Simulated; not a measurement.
# Sc2B2N2, a composed functional: a self-consistent calculation at fixed positions

Program: an electronic-structure code (development build), plane waves with its own PAW datasets. The cell is a known structure type with other elements put in, at an estimated volume. It was generated, and needn't be a real material.

## Input

Lengths are in Å, energies in eV and positions fractional. Keys for the starting density, mixing and convergence are left out.

```yaml
crystal:
  lattice:
    - [3.41363, 0.0, 0.0]
    - [1.706815, -5.630809, 0.0]
    - [0.0, 0.0, -3.166351]
  atoms:
    - { symbol: Sc, position: [0.1386, 0.7228, 0.75] }
    - { symbol: Sc, position: [0.8614, 0.2772, 0.25] }
    - { symbol: B, position: [0.4624, 0.0752, 0.75] }
    - { symbol: B, position: [0.5376, 0.9248, 0.25] }
    - { symbol: "N", position: [0.3357, 0.3286, 0.75] }
    - { symbol: "N", position: [0.6643, 0.6714, 0.25] }
kpoints:
  mp_grid: { grid: [6, 3, 6], shift: [0.5, 0.5, 0.5] }
magnetization:
  spin_polarized: false
scf:
  occupations: { method: methfessel_paxton, width: 0.0374 }
  lower_state_search: "off"
hamiltonian:
  pseudopotentials: { kind: paw }
  xc: { exchange: r2scan, correlation: pbesol }
total_charge: -2
basis:
  ecutwfc: 500
```

## Result

- Free energy: -5356.5431 eV per cell, -892.7572 eV per atom (its zero depends on the PAW datasets)
- Energy extrapolated to zero smearing: -5356.5431 eV per cell
- Valence electrons: 40
- k-points at the start of the run: 27
- Spin: not polarised

Electrons near each atom are the smooth valence density's integral over a sphere (radii in Å: Sc 1.40, B 1.15, N 1.02). The spheres may overlap, only waves up to 11 Å⁻¹ are summed, and the values aren't ionic charges.

| Atom | Electrons |
|---|---|
| Sc 1 | 10.18 |
| Sc 2 | 10.18 |
| B 3 | 4.00 |
| B 4 | 4.00 |
| N 5 | 5.35 |
| N 6 | 5.35 |

Long-wave Fourier components of the smooth valence density, as its integral over the cell times exp(-iG·r), in electrons:

| h k l | d, Å | Re | Im |
|---|---|---|---|
| 0 1 0 | 5.631 | -3.03 | 0.00 |
| 1 0 0 | 3.267 | 1.96 | 0.00 |
| 1 1 0 | 3.267 | 1.96 | 0.00 |
| 0 2 0 | 2.815 | -13.2 | 0.00 |
| 0 1 1 | 2.760 | -4.88 | 0.00 |
| 0 1 -1 | 2.760 | 4.88 | 0.00 |
| 1 2 0 | 2.526 | -5.04 | 0.00 |
| 1 -1 0 | 2.526 | -5.04 | 0.00 |
| 1 0 1 | 2.274 | 12.3 | 0.00 |
| 1 0 -1 | 2.274 | -12.3 | 0.00 |
| 1 1 1 | 2.274 | -12.3 | 0.00 |
| 1 1 -1 | 2.274 | 12.3 | 0.00 |
| 1 2 1 | 1.974 | -4.85 | 0.00 |
| 1 2 -1 | 1.974 | 4.85 | 0.00 |

This state isn't known to be the ground state.
